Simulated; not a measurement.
# Pb3Y, a composed functional: a self-consistent calculation at fixed positions

Program: an electronic-structure code (development build), plane waves with its own PAW datasets. The cell matches entry 1523308 of the Crystallography Open Database, at 0.962 times its volume per atom.

## Input

Lengths are in Å, energies in eV and positions fractional. Keys for the starting density, mixing and convergence are left out.

```yaml
crystal:
  lattice:
    - [4.76056795, 0.0, 0.0]
    - [0.0, 4.76056795, 0.0]
    - [0.0, 0.0, 4.76056795]
  atoms:
    - { symbol: Pb, position: [0.0, 0.5, 0.5] }
    - { symbol: Pb, position: [0.5, 0.0, 0.5] }
    - { symbol: Pb, position: [0.5, 0.5, 0.0] }
    - { symbol: "Y", position: [0.0, 0.0, 0.0] }
kpoints:
  mp_grid: { grid: [4, 4, 4], shift: [0.0, 0.0, 0.0] }
magnetization:
  spin_polarized: false
scf:
  occupations: { method: fermi_dirac, width: 0.107 }
  lower_state_search: "off"
hamiltonian:
  pseudopotentials: { kind: paw }
  xc: { exchange: b88, correlation: vwn5 }
basis:
  ecutwfc: 420
```

## Result

- Free energy: -40051.1066 eV per cell, -10012.7767 eV per atom (its zero depends on the PAW datasets)
- Energy extrapolated to zero smearing: -40051.0663 eV per cell
- Valence electrons: 53
- k-points at the start of the run: 10
- Spin: not polarised

Electrons near each atom are the smooth valence density's integral over a sphere (radii in Å: Pb 1.40, Y 1.40). The spheres may overlap, only waves up to 11 Å⁻¹ are summed, and the values aren't ionic charges.

| Atom | Electrons |
|---|---|
| Pb 1 | 12.16 |
| Pb 2 | 12.16 |
| Pb 3 | 12.16 |
| Y 4 | 8.87 |

Long-wave Fourier components of the smooth valence density, as its integral over the cell times exp(-iG·r), in electrons:

| h k l | d, Å | Re | Im |
|---|---|---|---|
| 0 0 1 | 4.761 | -2.84 | 0.00 |
| 0 1 0 | 4.761 | -2.84 | 0.00 |
| 1 0 0 | 4.761 | -2.84 | 0.00 |
| 0 1 1 | 3.366 | -2.56 | 0.00 |
| 0 1 -1 | 3.366 | -2.56 | 0.00 |
| 1 0 1 | 3.366 | -2.56 | 0.00 |
| 1 0 -1 | 3.366 | -2.56 | 0.00 |
| 1 1 0 | 3.366 | -2.56 | 0.00 |
| 1 -1 0 | 3.366 | -2.56 | 0.00 |
| 1 1 1 | 2.748 | 25.1 | 0.00 |
| 1 1 -1 | 2.748 | 25.1 | 0.00 |
| 1 -1 1 | 2.748 | 25.1 | 0.00 |
| 1 -1 -1 | 2.748 | 25.1 | 0.00 |
| 0 0 2 | 2.380 | 20.7 | 0.00 |

This state isn't known to be the ground state.
